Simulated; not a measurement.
# IrK2Cl6, a composed functional: a self-consistent calculation at fixed positions

Program: an electronic-structure code (development build), plane waves with its own PAW datasets. The cell is a known structure type with other elements put in, at an estimated volume. It was generated, and needn't be a real material.

## Input

Lengths are in Å, energies in eV and positions fractional. Keys for the starting density, mixing and convergence are left out.

```yaml
crystal:
  lattice:
    - [0.0, 4.969808, 4.969808]
    - [4.969808, 0.0, 4.969808]
    - [4.969808, 4.969808, 0.0]
  atoms:
    - { symbol: Ir, position: [0.0, 0.0, 0.0] }
    - { symbol: K, position: [0.25, 0.25, 0.25] }
    - { symbol: K, position: [0.75, 0.75, 0.75] }
    - { symbol: Cl, position: [0.76, 0.24, 0.24] }
    - { symbol: Cl, position: [0.24, 0.76, 0.24] }
    - { symbol: Cl, position: [0.24, 0.76, 0.76] }
    - { symbol: Cl, position: [0.76, 0.24, 0.76] }
    - { symbol: Cl, position: [0.24, 0.24, 0.76] }
    - { symbol: Cl, position: [0.76, 0.76, 0.24] }
kpoints:
  mp_grid: { grid: [3, 3, 3], shift: [0.0, 0.0, 0.0] }
magnetization:
  spin_polarized: false
scf:
  occupations: { method: fermi_dirac }
  lower_state_search: "off"
hamiltonian:
  pseudopotentials: { kind: paw }
  xc: { exchange: r2scan, correlation: pbe }
basis:
  ecutwfc: 500
```

## Result

- Free energy: -21546.4586 eV per cell, -2394.0510 eV per atom (its zero depends on the PAW datasets)
- Energy extrapolated to zero smearing: -21546.3476 eV per cell
- Valence electrons: 77
- k-points at the start of the run: 4
- Spin: not polarised

Electrons near each atom are the smooth valence density's integral over a sphere (radii in Å: Ir 1.40, K 1.40, Cl 1.28). The spheres may overlap, only waves up to 11 Å⁻¹ are summed, and the values aren't ionic charges.

| Atom | Electrons |
|---|---|
| Ir 1 | 15.81 |
| K 2 | 7.79 |
| K 3 | 7.79 |
| Cl 4 | 6.24 |
| Cl 5 | 6.24 |
| Cl 6 | 6.24 |
| Cl 7 | 6.24 |
| Cl 8 | 6.24 |
| Cl 9 | 6.24 |

Long-wave Fourier components of the smooth valence density, as its integral over the cell times exp(-iG·r), in electrons:

| h k l | d, Å | Re | Im |
|---|---|---|---|
| 0 0 1 | 5.739 | 16.5 | 0.00 |
| 0 1 0 | 5.739 | 16.5 | 0.00 |
| 1 0 0 | 5.739 | 16.5 | 0.00 |
| 1 1 1 | 5.739 | 16.5 | 0.00 |
| 0 1 1 | 4.970 | 10.8 | 0.00 |
| 1 0 1 | 4.970 | 10.8 | 0.00 |
| 1 1 0 | 4.970 | 10.8 | 0.00 |
| 0 1 -1 | 3.514 | 14.1 | 0.00 |
| 1 0 -1 | 3.514 | 14.1 | 0.00 |
| 1 1 2 | 3.514 | 14.1 | 0.00 |
| 1 2 1 | 3.514 | 14.1 | 0.00 |
| 1 -1 0 | 3.514 | 14.1 | 0.00 |
| 2 1 1 | 3.514 | 14.1 | 0.00 |
| 0 1 2 | 2.997 | 9.36 | 0.00 |

This state isn't known to be the ground state.
